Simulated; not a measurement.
# GaTiFe2, PBE: a self-consistent calculation at fixed positions

Program: an electronic-structure code (development build), plane waves with its own PAW datasets. The cell matches entry 1524873 of the Crystallography Open Database, at 0.987 times its volume per atom.

## Input

Lengths are in Å, energies in eV and positions fractional. Keys for the starting density, mixing and convergence are left out.

```yaml
crystal:
  lattice:
    - [0.0, 2.91399, 2.91399]
    - [2.91399, 0.0, 2.91399]
    - [2.91399, 2.91399, 0.0]
  atoms:
    - { symbol: Ga, position: [0.0, 0.0, 0.0] }
    - { symbol: Ti, position: [0.5, 0.5, 0.5] }
    - { symbol: Fe, position: [0.25, 0.25, 0.25] }
    - { symbol: Fe, position: [0.75, 0.75, 0.75] }
kpoints:
  mp_grid: { grid: [5, 5, 5], shift: [0.0, 0.0, 0.0] }
magnetization:
  spin_polarized: false
scf:
  occupations: { method: fermi_dirac }
  lower_state_search: "off"
hamiltonian:
  pseudopotentials: { kind: paw }
  xc: pbe
basis:
  ecutwfc: 420
```

## Result

- Free energy: -15245.1291 eV per cell, -3811.2823 eV per atom (its zero depends on the PAW datasets)
- Energy extrapolated to zero smearing: -15245.0526 eV per cell
- Valence electrons: 57
- k-points at the start of the run: 10
- Spin: not polarised

Electrons near each atom are the smooth valence density's integral over a sphere (radii in Å: Ga 1.40, Ti 1.40, Fe 1.40). The spheres may overlap, only waves up to 11 Å⁻¹ are summed, and the values aren't ionic charges.

| Atom | Electrons |
|---|---|
| Ga 1 | 12.65 |
| Ti 2 | 11.41 |
| Fe 3 | 16.13 |
| Fe 4 | 16.13 |

Long-wave Fourier components of the smooth valence density, as the integral over the cell of the density times exp(-iG·r), in electrons:

| h k l | d, Å | Re | Im |
|---|---|---|---|
| 0 0 1 | 3.365 | 1.69 | 0.00 |
| 0 1 0 | 3.365 | 1.69 | 0.00 |
| 1 0 0 | 3.365 | 1.69 | 0.00 |
| 1 1 1 | 3.365 | 1.69 | 0.00 |
| 0 1 1 | 2.914 | -6.47 | 0.00 |
| 1 0 1 | 2.914 | -6.47 | 0.00 |
| 1 1 0 | 2.914 | -6.47 | 0.00 |
| 0 1 -1 | 2.061 | 29.3 | 0.00 |
| 1 0 -1 | 2.061 | 29.3 | 0.00 |
| 1 1 2 | 2.061 | 29.3 | 0.00 |
| 1 2 1 | 2.061 | 29.3 | 0.00 |
| 1 -1 0 | 2.061 | 29.3 | 0.00 |
| 2 1 1 | 2.061 | 29.3 | 0.00 |
| 0 1 2 | 1.757 | 2.24 | 0.00 |

This state isn't known to be the ground state. Spin polarisation was switched off, and a magnetic state may lie much lower.
